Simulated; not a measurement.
# Np8, r2SCAN: a self-consistent calculation at fixed positions

Program: an electronic-structure code (development build), plane waves with its own PAW datasets. The cell matches entry 9008585 of the Crystallography Open Database, at 1.000 times its volume per atom.

## Input

Lengths are in Å, energies in eV and positions fractional. Keys for the starting density, mixing and convergence are left out.

```yaml
crystal:
  lattice:
    - [4.723, 0.0, 0.0]
    - [0.0, 4.887, 0.0]
    - [0.0, 0.0, 6.663]
  atoms:
    - { symbol: Np, position: [0.25, 0.208, 0.036] }
    - { symbol: Np, position: [0.25, 0.292, 0.536] }
    - { symbol: Np, position: [0.75, 0.792, 0.964] }
    - { symbol: Np, position: [0.75, 0.708, 0.464] }
    - { symbol: Np, position: [0.25, 0.842, 0.319] }
    - { symbol: Np, position: [0.25, 0.658, 0.819] }
    - { symbol: Np, position: [0.75, 0.158, 0.681] }
    - { symbol: Np, position: [0.75, 0.342, 0.181] }
kpoints:
  mp_grid: { grid: [4, 4, 3], shift: [0.5, 0.0, 0.0] }
magnetization:
  spin_polarized: false
scf:
  occupations: { method: gaussian, width: 0.1155 }
  lower_state_search: standard
hamiltonian:
  pseudopotentials: { kind: paw }
  xc: r2scan
basis:
  ecutwfc: 500
```

## Result

- Free energy: -116575.4216 eV per cell, -14571.9277 eV per atom (its zero depends on the PAW datasets)
- Energy extrapolated to zero smearing: -116575.3574 eV per cell
- Valence electrons: 120
- k-points at the start of the run: 12
- Spin: not polarised

Electrons near each atom are the smooth valence density's integral over a sphere (radii in Å: Np 1.40). The spheres may overlap, only waves up to 11 Å⁻¹ are summed, and the values aren't ionic charges.

| Atom | Electrons |
|---|---|
| Np 1 | 13.05 |
| Np 2 | 13.05 |
| Np 3 | 13.05 |
| Np 4 | 13.05 |
| Np 5 | 12.99 |
| Np 6 | 12.99 |
| Np 7 | 12.99 |
| Np 8 | 12.99 |

Long-wave Fourier components of the smooth valence density, as the integral over the cell of the density times exp(-iG·r), in electrons:

| h k l | d, Å | Re | Im |
|---|---|---|---|
| 0 1 1 | 3.941 | 0.92 | 0.00 |
| 0 1 -1 | 3.941 | 0.92 | 0.00 |
| 1 1 0 | 3.396 | -4.05 | 0.00 |
| 1 -1 0 | 3.396 | 4.05 | 0.00 |
| 0 0 2 | 3.332 | 7.65 | 0.00 |
| 1 1 1 | 3.026 | -14.9 | 0.00 |
| 1 1 -1 | 3.026 | 14.9 | 0.00 |
| 1 -1 1 | 3.026 | -14.9 | 0.00 |
| 1 -1 -1 | 3.026 | 14.9 | 0.00 |
| 0 1 2 | 2.753 | -24.3 | 0.00 |
| 0 1 -2 | 2.753 | 24.3 | 0.00 |
| 1 0 2 | 2.722 | 7.01 | 0.00 |
| 1 0 -2 | 2.722 | -7.01 | 0.00 |
| 0 2 0 | 2.443 | -22.4 | 0.00 |

This state isn't known to be the ground state.
